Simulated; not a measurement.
# Ge2Ni4O8, r2SCAN: a self-consistent calculation at fixed positions

Program: an electronic-structure code (development build), plane waves with its own PAW datasets. The cell is a known structure type with other elements put in, at an estimated volume. It was generated, and needn't be a real material.

## Input

Lengths are in Å, energies in eV and positions fractional. Keys for the starting density, mixing and convergence are left out.

```yaml
crystal:
  lattice:
    - [0.0, 4.125933, 4.125933]
    - [4.125933, 0.0, 4.125933]
    - [4.125933, 4.125933, 0.0]
  atoms:
    - { symbol: Ge, position: [0.125, 0.125, 0.125] }
    - { symbol: Ge, position: [0.875, 0.875, 0.875] }
    - { symbol: Ni, position: [0.5, 0.5, 0.5] }
    - { symbol: Ni, position: [0.0, 0.5, 0.5] }
    - { symbol: Ni, position: [0.5, 0.5, 0.0] }
    - { symbol: Ni, position: [0.5, 0.0, 0.5] }
    - { symbol: O, position: [0.2466, 0.2466, 0.2466] }
    - { symbol: O, position: [0.2398, 0.7534, 0.7534] }
    - { symbol: O, position: [0.2466, 0.2466, 0.7602] }
    - { symbol: O, position: [0.7534, 0.2398, 0.7534] }
    - { symbol: O, position: [0.7602, 0.2466, 0.2466] }
    - { symbol: O, position: [0.7534, 0.7534, 0.7534] }
    - { symbol: O, position: [0.2466, 0.7602, 0.2466] }
    - { symbol: O, position: [0.7534, 0.7534, 0.2398] }
kpoints:
  mp_grid: { grid: [4, 4, 4], shift: [0.0, 0.0, 0.0] }
magnetization:
  spin_polarized: false
scf:
  occupations: { method: gaussian, width: 0.2124 }
  lower_state_search: "off"
hamiltonian:
  pseudopotentials: { kind: paw }
  xc: r2scan
basis:
  ecutwfc: 500
```

## Result

- Free energy: -36529.1924 eV per cell, -2609.2280 eV per atom (its zero depends on the PAW datasets)
- Energy extrapolated to zero smearing: -36528.9330 eV per cell
- Valence electrons: 148
- k-points at the start of the run: 8
- Spin: not polarised

Electrons near each atom are the smooth valence density's integral over a sphere (radii in Å: Ge 1.40, Ni 1.38, O 0.95). The spheres may overlap, only waves up to 11 Å⁻¹ are summed, and the values aren't ionic charges.

| Atom | Electrons |
|---|---|
| Ge 1 | 15.16 |
| Ge 2 | 15.16 |
| Ni 3 | 17.62 |
| Ni 4 | 17.62 |
| Ni 5 | 17.62 |
| Ni 6 | 17.62 |
| O 7 | 5.78 |
| O 8 | 5.78 |
| O 9 | 5.78 |
| O 10 | 5.78 |
| O 11 | 5.78 |
| O 12 | 5.78 |
| O 13 | 5.78 |
| O 14 | 5.78 |

Long-wave Fourier components of the smooth valence density, as its integral over the cell times exp(-iG·r), in electrons:

| h k l | d, Å | Re | Im |
|---|---|---|---|
| 0 0 1 | 4.764 | -13.9 | 0.00 |
| 0 1 0 | 4.764 | -13.9 | 0.00 |
| 1 0 0 | 4.764 | -13.9 | 0.00 |
| 1 1 1 | 4.764 | 13.9 | 0.00 |
| 0 1 -1 | 2.917 | 18.6 | 0.00 |
| 1 0 -1 | 2.917 | 18.6 | 0.00 |
| 1 1 2 | 2.917 | -18.6 | 0.00 |
| 1 2 1 | 2.917 | -18.6 | 0.00 |
| 1 -1 0 | 2.917 | 18.6 | 0.00 |
| 2 1 1 | 2.917 | -18.6 | 0.00 |
| 0 1 2 | 2.488 | -37.0 | 0.00 |
| 0 2 1 | 2.488 | -37.0 | 0.00 |
| 1 0 2 | 2.488 | -37.0 | 0.00 |
| 1 1 -1 | 2.488 | 37.0 | 0.00 |

This state isn't known to be the ground state.
